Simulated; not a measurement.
# Se4Lu4, LDA: a self-consistent calculation at fixed positions

Program: an electronic-structure code (development build), plane waves with its own PAW datasets. The cell is a known structure type with other elements put in, at an estimated volume, with no exact symmetry. It was generated, and needn't be a real material.

## Input

Lengths are in Å, energies in eV and positions fractional. Keys for the starting density, mixing and convergence are left out.

```yaml
crystal:
  lattice:
    - [-2.81667051, -0.00236779, 2.78733924]
    - [2.81647519, -5.64956675, 2.79187949]
    - [2.9022547, 5.73061268, 2.86818984]
  atoms:
    - { symbol: Se, position: [0.011975, 0.244938, 0.75935] }
    - { symbol: Se, position: [0.993055, 0.751684, 0.273095] }
    - { symbol: Se, position: [0.501568, 0.252205, 0.23931] }
    - { symbol: Se, position: [0.494921, 0.762186, 0.772436] }
    - { symbol: Lu, position: [0.981663, 0.998392, 0.002202] }
    - { symbol: Lu, position: [0.996728, 0.501359, 0.511487] }
    - { symbol: Lu, position: [0.497165, 0.994436, 0.492052] }
    - { symbol: Lu, position: [0.517862, 0.513165, 0.002573] }
kpoints:
  mp_grid: { grid: [5, 3, 3], shift: [0.5, 0.0, 0.0] }
magnetization:
  spin_polarized: false
scf:
  occupations: { method: fermi_dirac }
  lower_state_search: "off"
hamiltonian:
  pseudopotentials: { kind: paw }
  xc: lda
basis:
  ecutwfc: 420
```

## Result

- Free energy: -79517.8492 eV per cell, -9939.7312 eV per atom (its zero depends on the PAW datasets)
- Energy extrapolated to zero smearing: -79517.7819 eV per cell
- Valence electrons: 164
- k-points at the start of the run: 23
- Spin: not polarised

Electrons near each atom are the smooth valence density's integral over a sphere (radii in Å: Se 1.40, Lu 1.40). The spheres may overlap, only waves up to 11 Å⁻¹ are summed, and the values aren't ionic charges.

| Atom | Electrons |
|---|---|
| Se 1 | 15.18 |
| Se 2 | 15.25 |
| Se 3 | 15.20 |
| Se 4 | 15.25 |
| Lu 5 | 22.99 |
| Lu 6 | 22.89 |
| Lu 7 | 22.94 |
| Lu 8 | 22.94 |

Long-wave Fourier components of the smooth valence density, as its integral over the cell times exp(-iG·r), in electrons:

| h k l | d, Å | Re | Im |
|---|---|---|---|
| 0 0 1 | 6.632 | 1.88 | -0.16 |
| 0 1 0 | 6.507 | 1.60 | 3.06 |
| 0 1 -1 | 5.689 | 0.11 | 0.30 |
| 0 1 1 | 4.022 | 0.27 | -1.65 |
| 1 0 0 | 3.962 | -0.05 | 3.87 |
| 0 1 -2 | 3.458 | 5.87 | -1.62 |
| 1 0 -1 | 3.415 | -5.35 | 1.49 |
| 0 2 -1 | 3.404 | -1.12 | -3.45 |
| 1 -1 0 | 3.396 | 0.59 | 1.05 |
| 1 0 1 | 3.388 | -1.52 | 6.45 |
| 1 1 0 | 3.373 | -1.59 | -2.44 |
| 0 0 2 | 3.316 | 27.0 | 4.51 |
| 0 2 0 | 3.254 | 25.8 | -0.06 |
| 1 1 -1 | 3.253 | 25.7 | -1.43 |

This state isn't known to be the ground state.
